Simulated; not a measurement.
# Pd4Sb4Te4, PBE: a self-consistent calculation at fixed positions

Program: an electronic-structure code (development build), plane waves with its own PAW datasets. The cell is disordered. It was generated, and needn't be a real material.

## Input

Lengths are in Å, energies in eV and positions fractional. Keys for the starting density, mixing and convergence are left out.

```yaml
crystal:
  lattice:
    - [7.164899, -0.708329, 0.946912]
    - [-1.485613, 6.588388, -0.393219]
    - [0.71512, -1.376432, 6.385803]
  atoms:
    - { symbol: Pd, position: [0.713479, 0.266511, 0.303948] }
    - { symbol: Pd, position: [0.144326, 0.57297, 0.856174] }
    - { symbol: Pd, position: [0.74464, 0.351203, 0.766535] }
    - { symbol: Pd, position: [0.980782, 0.132123, 0.905913] }
    - { symbol: Sb, position: [0.586839, 0.843054, 0.893585] }
    - { symbol: Sb, position: [0.831523, 0.76285, 0.137712] }
    - { symbol: Sb, position: [0.475454, 0.746464, 0.472859] }
    - { symbol: Sb, position: [0.395555, 0.457626, 0.0623] }
    - { symbol: Te, position: [0.245745, 0.01222, 0.089827] }
    - { symbol: Te, position: [0.991204, 0.73855, 0.574409] }
    - { symbol: Te, position: [0.324158, 0.119968, 0.559903] }
    - { symbol: Te, position: [0.091385, 0.329852, 0.425097] }
kpoints:
  mp_grid: { grid: [3, 3, 3], shift: [0.0, 0.5, 0.5] }
magnetization:
  spin_polarized: false
scf:
  occupations: { method: fermi_dirac }
  lower_state_search: "off"
hamiltonian:
  pseudopotentials: { kind: paw }
  xc: pbe
basis:
  ecutwfc: 420
```

## Result

- Free energy: -81745.8996 eV per cell, -6812.1583 eV per atom (its zero depends on the PAW datasets)
- Energy extrapolated to zero smearing: -81745.7791 eV per cell
- Valence electrons: 196
- k-points at the start of the run: 14
- Spin: not polarised

Electrons near each atom are the smooth valence density's integral over a sphere (radii in Å: Pd 1.40, Sb 1.40, Te 1.40). The spheres may overlap, only waves up to 11 Å⁻¹ are summed, and the values aren't ionic charges.

| Atom | Electrons |
|---|---|
| Pd 1 | 17.02 |
| Pd 2 | 17.19 |
| Pd 3 | 17.06 |
| Pd 4 | 17.16 |
| Sb 5 | 13.07 |
| Sb 6 | 13.01 |
| Sb 7 | 13.06 |
| Sb 8 | 13.10 |
| Te 9 | 14.16 |
| Te 10 | 14.04 |
| Te 11 | 14.06 |
| Te 12 | 14.12 |

Long-wave Fourier components of the smooth valence density, as its integral over the cell times exp(-iG·r), in electrons:

| h k l | d, Å | Re | Im |
|---|---|---|---|
| 1 0 0 | 6.769 | 13.8 | -3.77 |
| 0 1 0 | 6.252 | -3.27 | -9.55 |
| 0 0 1 | 6.197 | 11.6 | 11.2 |
| 1 -1 0 | 5.359 | -5.67 | 2.96 |
| 1 0 1 | 5.046 | 4.93 | 14.8 |
| 0 1 -1 | 4.989 | 9.00 | 11.1 |
| 1 -1 1 | 4.949 | 12.3 | -2.11 |
| 1 0 -1 | 4.209 | 0.83 | -8.84 |
| 1 1 0 | 4.083 | -0.10 | -11.8 |
| 0 1 1 | 3.982 | -1.95 | -0.57 |
| 1 -1 -1 | 3.516 | 19.8 | 26.1 |
| 1 1 -1 | 3.467 | 12.4 | 5.98 |
| 2 -1 1 | 3.427 | -13.8 | 11.8 |
| 2 0 0 | 3.385 | -5.69 | -4.37 |

This state isn't known to be the ground state.
